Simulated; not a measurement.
# Sc4Co6Si2, PBE: a self-consistent calculation at fixed positions

Program: an electronic-structure code (development build), plane waves with its own PAW datasets. The cell is disordered. It was generated, and needn't be a real material.

## Input

Lengths are in Å, energies in eV and positions fractional. Keys for the starting density, mixing and convergence are left out.

```yaml
crystal:
  lattice:
    - [6.230833, -0.147718, 1.139894]
    - [-1.445004, 6.424175, -0.735616]
    - [-0.710895, -0.941451, 4.536208]
  atoms:
    - { symbol: Sc, position: [0.587104, 0.422075, 0.676981] }
    - { symbol: Sc, position: [0.363198, 0.702509, 0.533817] }
    - { symbol: Sc, position: [0.923965, 0.474231, 0.275038] }
    - { symbol: Sc, position: [0.993341, 0.731679, 0.873051] }
    - { symbol: Co, position: [0.962987, 0.295246, 0.709552] }
    - { symbol: Co, position: [0.8041, 0.910299, 0.562625] }
    - { symbol: Co, position: [0.51869, 0.035883, 0.344003] }
    - { symbol: Co, position: [0.649153, 0.14027, 0.925971] }
    - { symbol: Co, position: [0.971959, 0.093903, 0.221153] }
    - { symbol: Co, position: [0.27298, 0.533753, 0.976847] }
    - { symbol: Si, position: [0.180574, 0.000901, 0.519501] }
    - { symbol: Si, position: [0.627741, 0.806169, 0.966666] }
kpoints:
  mp_grid: { grid: [3, 3, 4], shift: [0.5, 0.0, 0.5] }
magnetization:
  spin_polarized: false
scf:
  occupations: { method: fermi_dirac }
  lower_state_search: "off"
hamiltonian:
  pseudopotentials: { kind: paw }
  xc: pbe
basis:
  ecutwfc: 420
```

## Result

- Free energy: -40569.5965 eV per cell, -3380.7997 eV per atom (its zero depends on the PAW datasets)
- Energy extrapolated to zero smearing: -40569.3300 eV per cell
- Valence electrons: 154
- k-points at the start of the run: 18
- Spin: not polarised

Electrons near each atom are the smooth valence density's integral over a sphere (radii in Å: Sc 1.40, Co 1.39, Si 1.40). The spheres may overlap, only waves up to 11 Å⁻¹ are summed, and the values aren't ionic charges.

| Atom | Electrons |
|---|---|
| Sc 1 | 9.91 |
| Sc 2 | 9.99 |
| Sc 3 | 9.89 |
| Sc 4 | 10.03 |
| Co 5 | 16.96 |
| Co 6 | 17.07 |
| Co 7 | 17.01 |
| Co 8 | 16.98 |
| Co 9 | 16.89 |
| Co 10 | 16.83 |
| Si 11 | 3.65 |
| Si 12 | 4.03 |

Long-wave Fourier components of the smooth valence density, as its integral over the cell times exp(-iG·r), in electrons:

| h k l | d, Å | Re | Im |
|---|---|---|---|
| 0 1 0 | 6.164 | 14.5 | -12.6 |
| 1 0 0 | 6.117 | 11.6 | 22.0 |
| 1 -1 0 | 5.043 | -22.9 | 35.8 |
| 0 0 1 | 4.510 | -2.36 | 9.74 |
| 0 1 -1 | 4.226 | -15.9 | 11.7 |
| 1 1 0 | 3.870 | 10.4 | 22.5 |
| 1 -1 1 | 3.725 | -10.9 | 3.19 |
| 1 0 -1 | 3.706 | 9.60 | -11.4 |
| 1 0 1 | 3.559 | -3.79 | -9.76 |
| 1 1 -1 | 3.273 | 17.5 | 9.93 |
| 0 1 1 | 3.245 | -16.5 | -26.5 |
| 1 -2 0 | 3.093 | -2.81 | -12.2 |
| 1 -1 -1 | 3.088 | -6.60 | -0.95 |
| 0 2 0 | 3.082 | 18.6 | -13.6 |

This state isn't known to be the ground state.
